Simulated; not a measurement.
# Tl2Au6Rb4, a composed functional: a self-consistent calculation at fixed positions

Program: an electronic-structure code (development build), plane waves with its own PAW datasets. The cell is a slab in vacuum. It was generated, and needn't be a real material.

## Input

Lengths are in Å, energies in eV and positions fractional. Keys for the starting density, mixing and convergence are left out.

```yaml
crystal:
  lattice:
    - [6.573533, 0.0, 0.0]
    - [0.046565, -5.42439, 0.0]
    - [0.0, 0.0, 24.4952941]
  atoms:
    - { symbol: Tl, position: [0.487698, 0.271043, 0.65299457] }
    - { symbol: Tl, position: [0.497337, 0.795481, 0.57793228] }
    - { symbol: Au, position: [0.177126, 0.249082, 0.34700543] }
    - { symbol: Au, position: [0.832795, 0.29971, 0.34782104] }
    - { symbol: Au, position: [0.72001, 0.710573, 0.49967162] }
    - { symbol: Au, position: [0.211174, 0.759603, 0.50998223] }
    - { symbol: Au, position: [0.94528, 0.954952, 0.40613393] }
    - { symbol: Au, position: [0.015989, 0.509044, 0.41590324] }
    - { symbol: Rb, position: [0.954987, 0.254359, 0.54200666] }
    - { symbol: Rb, position: [0.979355, 0.738998, 0.64785996] }
    - { symbol: Rb, position: [0.474504, 0.241764, 0.46945662] }
    - { symbol: Rb, position: [0.468028, 0.737564, 0.37523079] }
kpoints:
  mp_grid: { grid: [3, 4, 1], shift: [0.0, 0.5, 0.0] }
magnetization:
  spin_polarized: false
scf:
  occupations: { method: gaussian, width: 0.0514 }
  lower_state_search: "off"
hamiltonian:
  pseudopotentials: { kind: paw }
  xc: { exchange: { rpbe: 0.4, b88: 0.6 }, correlation: pbe }
efield:
  axis: 3
  dipole_correction: true
basis:
  ecutwfc: 420
```

## Result

- Free energy: -115136.1358 eV per cell, -9594.6780 eV per atom (its zero depends on the PAW datasets)
- Energy extrapolated to zero smearing: -115136.1284 eV per cell
- Valence electrons: 176
- k-points at the start of the run: 6
- Spin: not polarised

Electrons near each atom are the smooth valence density's integral over a sphere (radii in Å: Tl 1.40, Au 1.40, Rb 1.40). The spheres may overlap, only waves up to 11 Å⁻¹ are summed, and the values aren't ionic charges.

| Atom | Electrons |
|---|---|
| Tl 1 | 11.21 |
| Tl 2 | 11.56 |
| Au 3 | 18.20 |
| Au 4 | 18.31 |
| Au 5 | 17.95 |
| Au 6 | 17.89 |
| Au 7 | 18.03 |
| Au 8 | 18.22 |
| Rb 9 | 7.51 |
| Rb 10 | 7.45 |
| Rb 11 | 7.52 |
| Rb 12 | 7.49 |

Long-wave Fourier components of the smooth valence density, as its integral over the cell times exp(-iG·r), in electrons:

| h k l | d, Å | Re | Im |
|---|---|---|---|
| 0 0 1 | 24.495 | -139 | -31.7 |
| 0 0 2 | 12.248 | 55.7 | 42.7 |
| 0 0 3 | 8.165 | 13.7 | -27.9 |
| 1 0 0 | 6.573 | 27.2 | 3.00 |
| 1 0 1 | 6.349 | -19.3 | -33.6 |
| 1 0 -1 | 6.349 | -21.8 | 27.7 |
| 0 0 4 | 6.124 | -30.3 | 0.29 |
| 1 0 2 | 5.792 | 2.17 | 45.1 |
| 1 0 -2 | 5.792 | 7.50 | -40.0 |
| 0 1 0 | 5.424 | -7.75 | 5.42 |
| 0 1 1 | 5.296 | -14.7 | -13.2 |
| 0 1 -1 | 5.296 | 25.7 | -20.6 |
| 1 0 3 | 5.120 | 14.4 | -32.9 |
| 1 0 -3 | 5.120 | 6.39 | 30.5 |

This state isn't known to be the ground state.
